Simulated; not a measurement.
# Ca4Ni2Mo2O12, PBE +U: a self-consistent calculation at fixed positions

Program: an electronic-structure code (development build), plane waves with its own PAW datasets. The cell is a known structure type with other elements put in, at an estimated volume. It was generated, and needn't be a real material.

## Input

Lengths are in Å, energies in eV and positions fractional. Keys for the starting density, mixing and convergence are left out.

```yaml
crystal:
  lattice:
    - [3.79296275, 3.79296275, 7.58592549]
    - [-3.79296275, 3.79296275, 0.0]
    - [3.79296275, 3.79296275, 0.0]
  atoms:
    - { symbol: Ca, position: [0.25, 0.0, 0.25] }
    - { symbol: Ca, position: [0.75, 0.5, 0.25] }
    - { symbol: Ca, position: [0.25, 0.5, 0.75] }
    - { symbol: Ca, position: [0.75, 0.0, 0.75] }
    - { symbol: Ni, position: [0.0, 0.0, 0.0], spin: 2.0 }
    - { symbol: Ni, position: [0.5, 0.5, 0.0], spin: -2.0 }
    - { symbol: Mo, position: [0.0, 0.5, 0.5], spin: 2.0 }
    - { symbol: Mo, position: [0.5, 0.0, 0.5], spin: -2.0 }
    - { symbol: O, position: [0.0, 0.7395, 0.2605] }
    - { symbol: O, position: [0.5, 0.2395, 0.2605] }
    - { symbol: O, position: [0.0, 0.2605, 0.2605] }
    - { symbol: O, position: [0.5, 0.7605, 0.2605] }
    - { symbol: O, position: [0.0, 0.2605, 0.7395] }
    - { symbol: O, position: [0.5, 0.7605, 0.7395] }
    - { symbol: O, position: [0.0, 0.7395, 0.7395] }
    - { symbol: O, position: [0.5, 0.2395, 0.7395] }
    - { symbol: O, position: [0.2605, 0.0, 0.7395] }
    - { symbol: O, position: [0.7605, 0.5, 0.7395] }
    - { symbol: O, position: [0.2395, 0.5, 0.2605] }
    - { symbol: O, position: [0.7395, 0.0, 0.2605] }
kpoints:
  mp_grid: { grid: [3, 4, 4], shift: [0.5, 0.5, 0.0] }
magnetization:
  spin_polarized: true
scf:
  occupations: { method: fermi_dirac }
hamiltonian:
  pseudopotentials: { kind: paw }
  xc: pbe
  hubbard:
    projectors: all-electron-ortho-atomic
    sites: [{ species: Ni, l: d, u_eff: 5.79 }]
basis:
  ecutwfc: 420
```

## Result

- Free energy: -35676.4633 eV per cell, -1783.8232 eV per atom (its zero depends on the PAW datasets)
- Energy extrapolated to zero smearing: -35676.4633 eV per cell
- Valence electrons: 176
- k-points at the start of the run: 14
- Spin: collinear
- Total spin moment of the cell: about 0.0 μB

Electrons near each atom are the smooth valence density's integral over a sphere (radii in Å: Ca 1.40, Ni 1.38, Mo 1.40, O 0.95). The spheres may overlap, only waves up to 11 Å⁻¹ are summed, and the values aren't ionic charges. The spin moments are the program's own, from other spheres that don't overlap.

| Atom | Electrons | Spin moment, μB |
|---|---|---|
| Ca 1 | 8.39 | 0.00 |
| Ca 2 | 8.39 | 0.00 |
| Ca 3 | 8.39 | 0.00 |
| Ca 4 | 8.39 | 0.00 |
| Ni 5 | 18.20 | 1.68 |
| Ni 6 | 18.20 | -1.68 |
| Mo 7 | 15.12 | 0.01 |
| Mo 8 | 15.12 | -0.01 |
| O 9 | 5.83 | 0.04 |
| O 10 | 5.83 | -0.04 |
| O 11 | 5.83 | 0.04 |
| O 12 | 5.83 | -0.04 |
| O 13 | 5.83 | 0.04 |
| O 14 | 5.83 | -0.04 |
| O 15 | 5.83 | 0.04 |
| O 16 | 5.83 | -0.04 |
| O 17 | 5.83 | 0.04 |
| O 18 | 5.83 | -0.04 |
| O 19 | 5.83 | -0.04 |
| O 20 | 5.83 | 0.04 |

Long-wave Fourier components of the smooth valence density, as its integral over the cell times exp(-iG·r), in electrons:

| h k l | d, Å | Re | Im |
|---|---|---|---|
| 1 1 0 | 4.380 | 6.52 | 0.00 |
| 1 -1 0 | 4.380 | 6.52 | 0.00 |
| 2 0 1 | 4.380 | 6.52 | 0.00 |
| 0 0 1 | 4.380 | 6.52 | 0.00 |
| 1 1 1 | 3.793 | 41.8 | 0.00 |
| 1 -1 1 | 3.793 | 41.8 | 0.00 |
| 2 0 0 | 3.793 | 41.8 | 0.00 |
| 0 2 0 | 2.682 | 42.6 | 0.00 |
| 2 0 2 | 2.682 | 42.6 | 0.00 |
| 3 1 1 | 2.682 | 42.6 | 0.00 |
| 1 -1 -1 | 2.682 | 42.6 | 0.00 |
| 3 -1 1 | 2.682 | 42.6 | 0.00 |
| 1 1 -1 | 2.682 | 42.6 | 0.00 |
| 0 2 1 | 2.287 | 13.3 | 0.00 |

This state isn't known to be the ground state.
